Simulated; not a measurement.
# TeClBi, PBEsol: a self-consistent calculation at fixed positions

Program: an electronic-structure code (development build), plane waves with its own PAW datasets. The cell is a known structure type with other elements put in, then strained and with its atoms displaced. It was generated, and needn't be a real material.

## Input

Lengths are in Å, energies in eV and positions fractional. Keys for the starting density, mixing and convergence are left out.

```yaml
crystal:
  lattice:
    - [4.22304, -0.013601, 0.009227]
    - [-2.123298, 3.65447, -0.005438]
    - [0.014511, -0.001497, 6.622064]
  atoms:
    - { symbol: Te, position: [0.688332, 0.32132, 0.42914] }
    - { symbol: Cl, position: [0.337421, 0.639098, 0.715517] }
    - { symbol: Bi, position: [0.991105, 0.985852, 0.981731] }
kpoints:
  mp_grid: { grid: [5, 5, 3], shift: [0.5, 0.5, 0.5] }
magnetization:
  spin_polarized: false
scf:
  occupations: { method: fermi_dirac }
  lower_state_search: "off"
hamiltonian:
  pseudopotentials: { kind: paw }
  xc: pbesol
basis:
  ecutwfc: 420
```

## Result

- Free energy: -20203.2347 eV per cell, -6734.4116 eV per atom (its zero depends on the PAW datasets)
- Energy extrapolated to zero smearing: -20203.1906 eV per cell
- Valence electrons: 38
- k-points at the start of the run: 38
- Spin: not polarised

Electrons near each atom are the smooth valence density's integral over a sphere (radii in Å: Te 1.40, Cl 1.28, Bi 1.40). The spheres may overlap, only waves up to 11 Å⁻¹ are summed, and the values aren't ionic charges.

| Atom | Electrons |
|---|---|
| Te 1 | 13.84 |
| Cl 2 | 6.09 |
| Bi 3 | 12.52 |

Long-wave Fourier components of the smooth valence density, as the integral over the cell of the density times exp(-iG·r), in electrons:

| h k l | d, Å | Re | Im |
|---|---|---|---|
| 0 0 1 | 6.622 | -1.36 | 1.20 |
| 1 -1 0 | 3.665 | 0.68 | -4.23 |
| 0 1 0 | 3.648 | 1.83 | -5.59 |
| 1 0 0 | 3.645 | 2.96 | 6.84 |
| 0 0 2 | 3.311 | 11.1 | 8.26 |
| 1 -1 1 | 3.212 | 7.86 | 8.19 |
| 1 -1 -1 | 3.201 | 21.0 | 2.93 |
| 1 0 1 | 3.198 | 19.0 | -6.44 |
| 0 1 -1 | 3.196 | 19.3 | 7.67 |
| 0 1 1 | 3.194 | 5.83 | 8.52 |
| 1 0 -1 | 3.188 | 4.98 | -7.67 |
| 1 -1 2 | 2.462 | 8.88 | -8.16 |
| 1 0 2 | 2.455 | -1.09 | 6.41 |
| 0 1 -2 | 2.452 | -0.63 | -5.01 |

This state isn't known to be the ground state.
